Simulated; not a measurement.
# Tl2Au6Rb4, a composed functional: a self-consistent calculation at fixed positions

Program: an electronic-structure code (development build), plane waves with its own PAW datasets. The cell matches entry 4302645 of the Crystallography Open Database, at 1.038 times its volume per atom.

## Input

Lengths are in Å, energies in eV and positions fractional. Keys for the starting density, mixing and convergence are left out.

```yaml
crystal:
  lattice:
    - [5.729823, 0.0, 0.0]
    - [0.0, 6.825046, 0.0]
    - [0.0, 0.0, 9.156722]
  atoms:
    - { symbol: Tl, position: [0.25, 0.5, 0.57444] }
    - { symbol: Tl, position: [0.75, 0.5, 0.42556] }
    - { symbol: Au, position: [0.25, 0.20949, 0.78478] }
    - { symbol: Au, position: [0.25, 0.79051, 0.78478] }
    - { symbol: Au, position: [0.75, 0.79051, 0.21522] }
    - { symbol: Au, position: [0.75, 0.20949, 0.21522] }
    - { symbol: Au, position: [0.0, 0.0, 0.0] }
    - { symbol: Au, position: [0.5, 0.0, 0.0] }
    - { symbol: Rb, position: [0.25, 0.0, 0.3741] }
    - { symbol: Rb, position: [0.75, 0.0, 0.6259] }
    - { symbol: Rb, position: [0.25, 0.5, 0.1328] }
    - { symbol: Rb, position: [0.75, 0.5, 0.8672] }
kpoints:
  mp_grid: { grid: [3, 3, 2], shift: [0.0, 0.0, 0.5] }
magnetization:
  spin_polarized: false
scf:
  occupations: { method: cold, width: 0.0278 }
  lower_state_search: "off"
hamiltonian:
  pseudopotentials: { kind: paw }
  xc: { exchange: { rpbe: 0.48, pbe: 0.52 }, correlation: lyp }
basis:
  ecutwfc: 420
```

## Result

- Free energy: -114807.8888 eV per cell, -9567.3241 eV per atom (its zero depends on the PAW datasets)
- Energy extrapolated to zero smearing: -114807.8888 eV per cell
- Valence electrons: 176
- k-points at the start of the run: 4
- Spin: not polarised

Electrons near each atom are the smooth valence density's integral over a sphere (radii in Å: Tl 1.40, Au 1.40, Rb 1.40). The spheres may overlap, only waves up to 11 Å⁻¹ are summed, and the values aren't ionic charges.

| Atom | Electrons |
|---|---|
| Tl 1 | 11.36 |
| Tl 2 | 11.36 |
| Au 3 | 17.86 |
| Au 4 | 17.86 |
| Au 5 | 17.86 |
| Au 6 | 17.86 |
| Au 7 | 17.82 |
| Au 8 | 17.82 |
| Rb 9 | 7.47 |
| Rb 10 | 7.47 |
| Rb 11 | 7.47 |
| Rb 12 | 7.47 |

Long-wave Fourier components of the smooth valence density, as its integral over the cell times exp(-iG·r), in electrons:

| h k l | d, Å | Re | Im |
|---|---|---|---|
| 0 0 1 | 9.157 | 29.5 | 0.00 |
| 0 1 0 | 6.825 | 29.0 | 0.00 |
| 0 1 1 | 5.472 | 36.4 | 0.00 |
| 0 1 -1 | 5.472 | 36.4 | 0.00 |
| 1 0 1 | 4.857 | 51.9 | 0.00 |
| 1 0 -1 | 4.857 | -51.9 | 0.00 |
| 0 0 2 | 4.578 | -14.8 | 0.00 |
| 1 1 1 | 3.957 | 6.32 | 0.00 |
| 1 1 -1 | 3.957 | -6.32 | 0.00 |
| 1 -1 1 | 3.957 | 6.32 | 0.00 |
| 1 -1 -1 | 3.957 | -6.32 | 0.00 |
| 0 1 2 | 3.802 | 5.81 | 0.00 |
| 0 1 -2 | 3.802 | 5.81 | 0.00 |
| 1 0 2 | 3.577 | 9.47 | 0.00 |

This state isn't known to be the ground state.
